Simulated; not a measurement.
# Sr2Ni3Se2O2, r2SCAN +U: a self-consistent calculation at fixed positions

Program: an electronic-structure code (development build), plane waves with its own PAW datasets. The cell is a known structure type with other elements put in, then strained and with its atoms displaced. It was generated, and needn't be a real material.

## Input

Lengths are in Å, energies in eV and positions fractional. Keys for the starting density, mixing and convergence are left out.

```yaml
crystal:
  lattice:
    - [-0.037313, 3.868172, -0.00527]
    - [3.897019, -0.037313, -0.072488]
    - [2.098291, 1.927675, -9.108748]
  atoms:
    - { symbol: Sr, position: [0.590613, 0.601352, 0.814523] }
    - { symbol: Sr, position: [0.424296, 0.427646, 0.191596] }
    - { symbol: Ni, position: [0.012742, 0.011439, 0.000207], spin: 2.0 }
    - { symbol: Se, position: [0.180445, 0.174936, 0.653749] }
    - { symbol: Se, position: [0.837506, 0.836843, 0.346449] }
    - { symbol: Ni, position: [0.254001, 0.783442, 0.485051], spin: 2.0 }
    - { symbol: Ni, position: [0.788627, 0.211193, 0.495222], spin: 2.0 }
    - { symbol: O, position: [0.026175, 0.535207, 0.991269] }
    - { symbol: O, position: [0.541235, 0.990661, 0.006666] }
kpoints:
  mp_grid: { grid: [5, 5, 2], shift: [0.5, 0.5, 0.5] }
magnetization:
  spin_polarized: true
scf:
  occupations: { method: fermi_dirac }
hamiltonian:
  pseudopotentials: { kind: paw }
  xc: r2scan
  hubbard:
    projectors: all-electron-ortho-atomic
    sites: [{ species: Ni, l: d, u_eff: 4.55 }]
basis:
  ecutwfc: 500
```

## Result

- Free energy: -36742.9424 eV per cell, -4082.5492 eV per atom (its zero depends on the PAW datasets)
- Energy extrapolated to zero smearing: -36742.9379 eV per cell
- Valence electrons: 118
- k-points at the start of the run: 25
- Spin: collinear
- Total spin moment of the cell: about 4.0 μB

Electrons near each atom are the smooth valence density's integral over a sphere (radii in Å: Sr 1.40, Ni 1.38, Se 1.40, O 0.95). The spheres may overlap, only waves up to 11 Å⁻¹ are summed, and the values aren't ionic charges. The spin moments are the program's own, from other spheres that don't overlap.

| Atom | Electrons | Spin moment, μB |
|---|---|---|
| Sr 1 | 8.16 | 0.00 |
| Sr 2 | 8.15 | 0.00 |
| Ni 3 | 18.05 | 1.61 |
| Se 4 | 15.39 | 0.03 |
| Se 5 | 15.53 | 0.04 |
| Ni 6 | 17.87 | 0.94 |
| Ni 7 | 17.88 | 0.92 |
| O 8 | 5.77 | 0.06 |
| O 9 | 5.80 | 0.05 |

Long-wave Fourier components of the smooth valence density, as its integral over the cell times exp(-iG·r), in electrons:

| h k l | d, Å | Re | Im |
|---|---|---|---|
| 0 0 1 | 9.065 | -16.2 | -2.20 |
| 0 0 2 | 4.533 | 38.5 | 4.36 |
| 0 1 1 | 3.837 | 10.5 | 0.07 |
| 1 0 1 | 3.785 | 12.7 | 0.07 |
| 1 0 0 | 3.780 | 19.5 | -1.33 |
| 0 1 0 | 3.779 | 23.6 | 0.96 |
| 0 1 2 | 3.330 | -1.84 | 0.49 |
| 1 0 2 | 3.262 | -1.01 | 1.21 |
| 1 0 -1 | 3.253 | -9.75 | 0.51 |
| 0 1 -1 | 3.220 | -14.4 | 1.84 |
| 0 0 3 | 3.022 | 8.65 | -4.50 |
| 1 -1 0 | 2.771 | 8.99 | 4.72 |
| 1 1 1 | 2.718 | 7.04 | -1.31 |
| 0 1 3 | 2.704 | 31.2 | -3.38 |

This state isn't known to be the ground state.
